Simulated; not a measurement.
# F2, r2SCAN: a self-consistent calculation at fixed positions

Program: an electronic-structure code (development build), plane waves with its own PAW datasets. The cell is a known structure type with other elements put in, then strained and with its atoms displaced. It was generated, and needn't be a real material.

## Input

Lengths are in Å, energies in eV and positions fractional. Keys for the starting density, mixing and convergence are left out.

```yaml
crystal:
  lattice:
    - [-0.030733, 2.1256, 2.107105]
    - [2.035518, -0.032856, 2.109228]
    - [1.940449, 2.032654, 0.062213]
  atoms:
    - { symbol: F, position: [0.008455, 0.011249, 0.99854] }
    - { symbol: F, position: [0.509256, 0.505847, 0.509039] }
kpoints:
  mp_grid: { grid: [7, 7, 8], shift: [0.0, 0.0, 0.0] }
magnetization:
  spin_polarized: false
scf:
  occupations: { method: tetrahedron }
  lower_state_search: "off"
hamiltonian:
  pseudopotentials: { kind: paw }
  xc: r2scan
basis:
  ecutwfc: 500
```

## Result

- Free energy: -1611.7048 eV per cell, -805.8524 eV per atom (its zero depends on the PAW datasets)
- Valence electrons: 14
- k-points at the start of the run: 197
- Spin: not polarised

Electrons near each atom are the smooth valence density's integral over a sphere (radii in Å: F 0.96). The spheres may overlap, only waves up to 11 Å⁻¹ are summed, and the values aren't ionic charges.

| Atom | Electrons |
|---|---|
| F 1 | 6.35 |
| F 2 | 6.35 |

Long-wave Fourier components of the smooth valence density, as its integral over the cell times exp(-iG·r), in electrons:

| h k l | d, Å | Re | Im |
|---|---|---|---|
| 0 1 0 | 2.427 | -0.01 | -0.15 |
| 1 0 0 | 2.420 | 0.00 | 0.02 |
| 1 1 1 | 2.373 | 0.02 | 0.16 |
| 0 0 1 | 2.279 | 0.01 | 0.28 |
| 1 0 1 | 2.092 | 8.00 | -0.64 |
| 1 1 0 | 2.076 | 7.95 | -0.87 |
| 0 1 1 | 2.000 | 7.76 | -0.60 |
| 2 1 1 | 1.496 | 5.07 | -0.97 |
| 1 -1 0 | 1.492 | 5.22 | -0.01 |
| 1 2 1 | 1.464 | 4.97 | -0.94 |
| 0 1 -1 | 1.452 | 4.86 | -0.14 |
| 1 0 -1 | 1.417 | 4.73 | -0.15 |
| 1 1 2 | 1.403 | 4.56 | -0.72 |
| 2 0 1 | 1.285 | 0.02 | 0.15 |

This state isn't known to be the ground state.
